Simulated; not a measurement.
# SmSe2Cs, PBE: a self-consistent calculation at fixed positions

Program: an electronic-structure code (development build), plane waves with its own PAW datasets. The cell is a known structure type with other elements put in, then strained and with its atoms displaced. It was generated, and needn't be a real material.

## Input

Lengths are in Å, energies in eV and positions fractional. Keys for the starting density, mixing and convergence are left out.

```yaml
crystal:
  lattice:
    - [2.040379, 3.788725, 0.140019]
    - [-2.114989, 3.831801, 0.075084]
    - [0.144405, -2.31156, 7.542005]
  atoms:
    - { symbol: Sm, position: [0.443133, 0.514987, 0.492265] }
    - { symbol: Se, position: [0.149715, 0.249287, 0.674297] }
    - { symbol: Se, position: [0.734666, 0.800486, 0.257119] }
    - { symbol: Cs, position: [0.974499, 0.010178, 0.024587] }
kpoints:
  mp_grid: { grid: [5, 5, 3], shift: [0.0, 0.0, 0.0] }
magnetization:
  spin_polarized: false
scf:
  occupations: { method: fermi_dirac }
  lower_state_search: "off"
hamiltonian:
  pseudopotentials: { kind: paw }
  xc: pbe
basis:
  ecutwfc: 420
```

## Result

- Free energy: -24854.4542 eV per cell, -6213.6135 eV per atom (its zero depends on the PAW datasets)
- Energy extrapolated to zero smearing: -24854.0485 eV per cell
- Valence electrons: 57
- k-points at the start of the run: 38
- Spin: not polarised

Electrons near each atom are the smooth valence density's integral over a sphere (radii in Å: Sm 1.40, Se 1.40, Cs 1.40). The spheres may overlap, only waves up to 11 Å⁻¹ are summed, and the values aren't ionic charges.

| Atom | Electrons |
|---|---|
| Sm 1 | 13.66 |
| Se 2 | 15.13 |
| Se 3 | 15.17 |
| Cs 4 | 6.80 |

Long-wave Fourier components of the smooth valence density, as its integral over the cell times exp(-iG·r), in electrons:

| h k l | d, Å | Re | Im |
|---|---|---|---|
| 0 0 1 | 7.601 | -14.4 | -3.49 |
| 0 0 2 | 3.801 | -5.07 | -9.36 |
| 1 1 -1 | 3.717 | -10.0 | -1.12 |
| 1 1 0 | 3.674 | -7.86 | -1.54 |
| 0 1 0 | 3.632 | -2.02 | 0.08 |
| 1 0 0 | 3.600 | 0.67 | -0.55 |
| 0 1 -1 | 3.501 | -8.56 | 7.63 |
| 1 0 -1 | 3.390 | -10.6 | 0.60 |
| 1 0 1 | 3.132 | 27.8 | 14.2 |
| 0 1 1 | 3.091 | 32.4 | 0.14 |
| 1 1 -2 | 3.082 | 33.4 | -2.29 |
| 1 1 1 | 3.010 | 7.46 | 2.90 |
| 0 1 -2 | 2.864 | 0.71 | -1.97 |
| 1 0 -2 | 2.758 | -0.30 | -1.33 |

This state isn't known to be the ground state.
